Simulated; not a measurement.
# Ir2Si2Zn, ωPBEh: a self-consistent calculation at fixed positions

Program: an electronic-structure code (development build), plane waves with its own PAW datasets. The cell is a known structure type with other elements put in, then strained and with its atoms displaced. It was generated, and needn't be a real material.

## Input

Lengths are in Å, energies in eV and positions fractional. Keys for the starting density, mixing and convergence are left out.

```yaml
crystal:
  lattice:
    - [0.003905, 3.293002, -0.005103]
    - [3.320824, 0.003905, 0.001665]
    - [1.658818, 1.659321, -7.01565]
  atoms:
    - { symbol: Ir, position: [0.372899, 0.399768, 0.242735], spin: 1.0 }
    - { symbol: Ir, position: [0.623981, 0.630307, 0.742832], spin: 1.0 }
    - { symbol: Si, position: [0.755855, 0.233039, 0.503304] }
    - { symbol: Si, position: [0.23487, 0.73725, 0.502503] }
    - { symbol: Zn, position: [0.014684, 0.992795, 0.008282] }
kpoints:
  mp_grid: { grid: [3, 3, 2], shift: [0, 0, 0] }
magnetization:
  spin_polarized: true
scf:
  occupations: { method: fermi_dirac }
hamiltonian:
  pseudopotentials: { kind: paw }
  xc: wpbeh
basis:
  ecutwfc: 420
```

## Result

The hybrid ran on the mesh above. Its free energy and density were then corrected to a 6×6×3 mesh, by adding the change that a PBE run showed between the two meshes.

- Free energy: -28445.4249 eV per cell, -5689.0850 eV per atom (its zero depends on the PAW datasets)
- Valence electrons: 54
- k-points at the start of the run: 10
- Spin: collinear, with every site's spin moment under 0.01 μB

Electrons near each atom are the smooth valence density's integral over a sphere (radii in Å: Ir 1.40, Si 1.40, Zn 1.40). The spheres may overlap, only waves up to 11 Å⁻¹ are summed, and the values aren't ionic charges.

| Atom | Electrons |
|---|---|
| Ir 1 | 16.03 |
| Ir 2 | 16.21 |
| Si 3 | 4.45 |
| Si 4 | 4.46 |
| Zn 5 | 11.04 |

Long-wave Fourier components of the smooth valence density, as its integral over the cell times exp(-iG·r), in electrons:

| h k l | d, Å | Re | Im |
|---|---|---|---|
| 0 0 1 | 7.014 | 4.75 | -0.47 |
| 0 0 2 | 3.507 | -10.7 | -3.19 |
| 0 1 0 | 3.232 | -7.09 | 1.94 |
| 0 1 1 | 3.231 | -5.33 | 0.64 |
| 1 0 1 | 3.208 | -6.54 | -2.10 |
| 1 0 0 | 3.204 | -6.00 | -0.95 |
| 0 1 -1 | 2.709 | 19.7 | -0.91 |
| 0 1 2 | 2.706 | 21.4 | -0.52 |
| 1 0 2 | 2.696 | 20.4 | -0.28 |
| 1 0 -1 | 2.688 | 20.5 | -0.79 |
| 1 1 1 | 2.341 | 21.1 | -1.38 |
| 0 0 3 | 2.338 | 6.92 | -1.03 |
| 1 -1 0 | 2.336 | 20.9 | 0.59 |
| 1 1 2 | 2.222 | 6.49 | -1.01 |

This state isn't known to be the ground state.
